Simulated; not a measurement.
# Br4Zn8N4, a composed functional: a self-consistent calculation at fixed positions

Program: an electronic-structure code (development build), plane waves with its own PAW datasets. The cell is disordered. It was generated, and needn't be a real material.

## Input

Lengths are in Å, energies in eV and positions fractional. Keys for the starting density, mixing and convergence are left out.

```yaml
crystal:
  lattice:
    - [5.926362, -0.01828, 0.41271]
    - [0.397857, 6.689957, -0.066387]
    - [-1.389742, 1.004266, 7.299181]
  atoms:
    - { symbol: Br, position: [0.818495, 0.408512, 0.236764] }
    - { symbol: Br, position: [0.173197, 0.416893, 0.579579] }
    - { symbol: Br, position: [0.998412, 0.81171, 0.97007] }
    - { symbol: Br, position: [0.825037, 0.502373, 0.785952] }
    - { symbol: Zn, position: [0.258137, 0.541826, 0.228766] }
    - { symbol: Zn, position: [0.621582, 0.805895, 0.512483] }
    - { symbol: Zn, position: [0.554722, 0.70211, 0.999073] }
    - { symbol: Zn, position: [0.722615, 0.016892, 0.177601] }
    - { symbol: Zn, position: [0.348583, 0.092474, 0.901502] }
    - { symbol: Zn, position: [0.069495, 0.818402, 0.432101] }
    - { symbol: Zn, position: [0.333831, 0.131577, 0.328641] }
    - { symbol: Zn, position: [0.921227, 0.088605, 0.663314] }
    - { symbol: "N", position: [0.272494, 0.475112, 0.89267] }
    - { symbol: "N", position: [0.654071, 0.368128, 0.517704] }
    - { symbol: "N", position: [0.322899, 0.815234, 0.712453] }
    - { symbol: "N", position: [0.06204, 0.286447, 0.029993] }
kpoints:
  mp_grid: { grid: [3, 3, 3], shift: [0.5, 0.0, 0.5] }
magnetization:
  spin_polarized: false
scf:
  occupations: { method: fermi_dirac }
  lower_state_search: "off"
hamiltonian:
  pseudopotentials: { kind: paw }
  xc: { exchange: { rpbe: 0.49, rpw86: 0.51 }, correlation: lda }
basis:
  ecutwfc: 420
```

## Result

- Free energy: -39892.3456 eV per cell, -2493.2716 eV per atom (its zero depends on the PAW datasets)
- Energy extrapolated to zero smearing: -39892.2168 eV per cell
- Valence electrons: 144
- k-points at the start of the run: 14
- Spin: not polarised

Electrons near each atom are the smooth valence density's integral over a sphere (radii in Å: Br 1.40, Zn 1.40, N 1.02). The spheres may overlap, only waves up to 11 Å⁻¹ are summed, and the values aren't ionic charges.

| Atom | Electrons |
|---|---|
| Br 1 | 6.04 |
| Br 2 | 6.09 |
| Br 3 | 6.10 |
| Br 4 | 6.04 |
| Zn 5 | 11.00 |
| Zn 6 | 10.92 |
| Zn 7 | 10.98 |
| Zn 8 | 10.99 |
| Zn 9 | 10.90 |
| Zn 10 | 11.03 |
| Zn 11 | 10.95 |
| Zn 12 | 10.89 |
| N 13 | 4.34 |
| N 14 | 4.34 |
| N 15 | 4.40 |
| N 16 | 4.39 |

Long-wave Fourier components of the smooth valence density, as its integral over the cell times exp(-iG·r), in electrons:

| h k l | d, Å | Re | Im |
|---|---|---|---|
| 0 0 1 | 7.391 | -0.75 | -7.42 |
| 0 1 0 | 6.643 | 10.8 | 7.58 |
| 1 0 0 | 5.885 | -0.91 | -8.08 |
| 0 1 1 | 5.267 | -6.20 | -0.59 |
| 1 0 -1 | 4.913 | -6.25 | -9.27 |
| 0 1 -1 | 4.669 | -5.30 | -4.42 |
| 1 1 0 | 4.566 | -7.76 | 0.27 |
| 1 0 1 | 4.347 | -11.1 | 0.87 |
| 1 -1 0 | 4.260 | 5.34 | 13.4 |
| 1 -1 -1 | 3.992 | -1.40 | 2.55 |
| 1 1 -1 | 3.909 | -27.5 | -9.98 |
| 1 1 1 | 3.860 | 10.0 | -0.54 |
| 0 0 2 | 3.696 | 6.77 | 3.01 |
| 1 -1 1 | 3.449 | 2.43 | 11.8 |

This state isn't known to be the ground state.
